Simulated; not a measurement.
# Re2O12Sr4Zn2, PBE: a self-consistent calculation at fixed positions

Program: an electronic-structure code (development build), plane waves with its own PAW datasets. The cell is a slab in vacuum. It was generated, and needn't be a real material.

## Input

Lengths are in Å, energies in eV and positions fractional. Keys for the starting density, mixing and convergence are left out.

```yaml
crystal:
  lattice:
    - [5.496152, 0.0, 0.0]
    - [2.635185, 5.133445, 0.0]
    - [0.0, 0.0, 26.15805782]
  atoms:
    - { symbol: Re, position: [0.38707, 0.349047, 0.39365577] }
    - { symbol: Re, position: [0.087731, 0.986261, 0.57438492] }
    - { symbol: O, position: [0.210736, 0.689587, 0.34910578] }
    - { symbol: O, position: [0.924288, 0.307238, 0.52362631] }
    - { symbol: O, position: [0.531783, 0.025104, 0.43150492] }
    - { symbol: O, position: [0.26911, 0.639663, 0.61513118] }
    - { symbol: O, position: [0.26965, 0.140019, 0.34039917] }
    - { symbol: O, position: [0.973888, 0.817886, 0.51925324] }
    - { symbol: O, position: [0.73763, 0.215428, 0.35264555] }
    - { symbol: O, position: [0.419966, 0.869981, 0.53084038] }
    - { symbol: O, position: [0.486818, 0.546228, 0.4413056] }
    - { symbol: O, position: [0.218961, 0.153555, 0.62059258] }
    - { symbol: O, position: [0.035082, 0.481416, 0.42733778] }
    - { symbol: O, position: [0.7389, 0.115786, 0.61026591] }
    - { symbol: Sr, position: [0.08095, 0.988592, 0.44160844] }
    - { symbol: Sr, position: [0.80094, 0.622267, 0.60517621] }
    - { symbol: Sr, position: [0.691857, 0.694555, 0.35031907] }
    - { symbol: Sr, position: [0.450315, 0.312581, 0.52435824] }
    - { symbol: Zn, position: [0.724172, 0.638296, 0.48077417] }
    - { symbol: Zn, position: [0.405937, 0.3091, 0.65960083] }
kpoints:
  mp_grid: { grid: [4, 4, 1], shift: [0.0, 0.5, 0.0] }
magnetization:
  spin_polarized: false
scf:
  occupations: { method: fermi_dirac }
hamiltonian:
  pseudopotentials: { kind: paw }
  xc: pbe
basis:
  ecutwfc: 420
```

## Result

- Free energy: -49367.2606 eV per cell, -2468.3630 eV per atom (its zero depends on the PAW datasets)
- Energy extrapolated to zero smearing: -49367.1419 eV per cell
- Valence electrons: 166
- k-points at the start of the run: 8
- Spin: not polarised

Electrons near each atom are the smooth valence density's integral over a sphere (radii in Å: Re 1.40, O 0.95, Sr 1.40, Zn 1.40). The spheres may overlap, only waves up to 11 Å⁻¹ are summed, and the values aren't ionic charges.

| Atom | Electrons |
|---|---|
| Re 1 | 14.01 |
| Re 2 | 14.13 |
| O 3 | 5.51 |
| O 4 | 5.66 |
| O 5 | 5.68 |
| O 6 | 5.61 |
| O 7 | 5.46 |
| O 8 | 5.66 |
| O 9 | 5.51 |
| O 10 | 5.69 |
| O 11 | 5.77 |
| O 12 | 5.72 |
| O 13 | 5.70 |
| O 14 | 5.66 |
| Sr 15 | 8.06 |
| Sr 16 | 8.02 |
| Sr 17 | 7.98 |
| Sr 18 | 8.03 |
| Zn 19 | 11.65 |
| Zn 20 | 11.34 |

Long-wave Fourier components of the smooth valence density, as its integral over the cell times exp(-iG·r), in electrons:

| h k l | d, Å | Re | Im |
|---|---|---|---|
| 0 0 1 | 26.158 | -134 | -5.24 |
| 0 0 2 | 13.079 | 58.7 | 4.88 |
| 0 0 3 | 8.719 | 9.87 | 0.99 |
| 0 0 4 | 6.540 | -36.2 | -6.42 |
| 0 0 5 | 5.232 | 21.5 | 5.43 |
| 0 1 0 | 5.133 | -3.34 | -9.25 |
| 0 1 1 | 5.037 | 6.07 | 9.33 |
| 0 1 -1 | 5.037 | -2.81 | -2.19 |
| 1 0 0 | 4.889 | -9.46 | -12.2 |
| 1 0 1 | 4.806 | 7.66 | 11.7 |
| 1 0 -1 | 4.806 | 1.00 | 1.78 |
| 1 1 0 | 4.801 | 0.77 | 5.77 |
| 0 1 2 | 4.779 | -1.05 | -3.36 |
| 0 1 -2 | 4.779 | 4.81 | 20.6 |

This state isn't known to be the ground state.
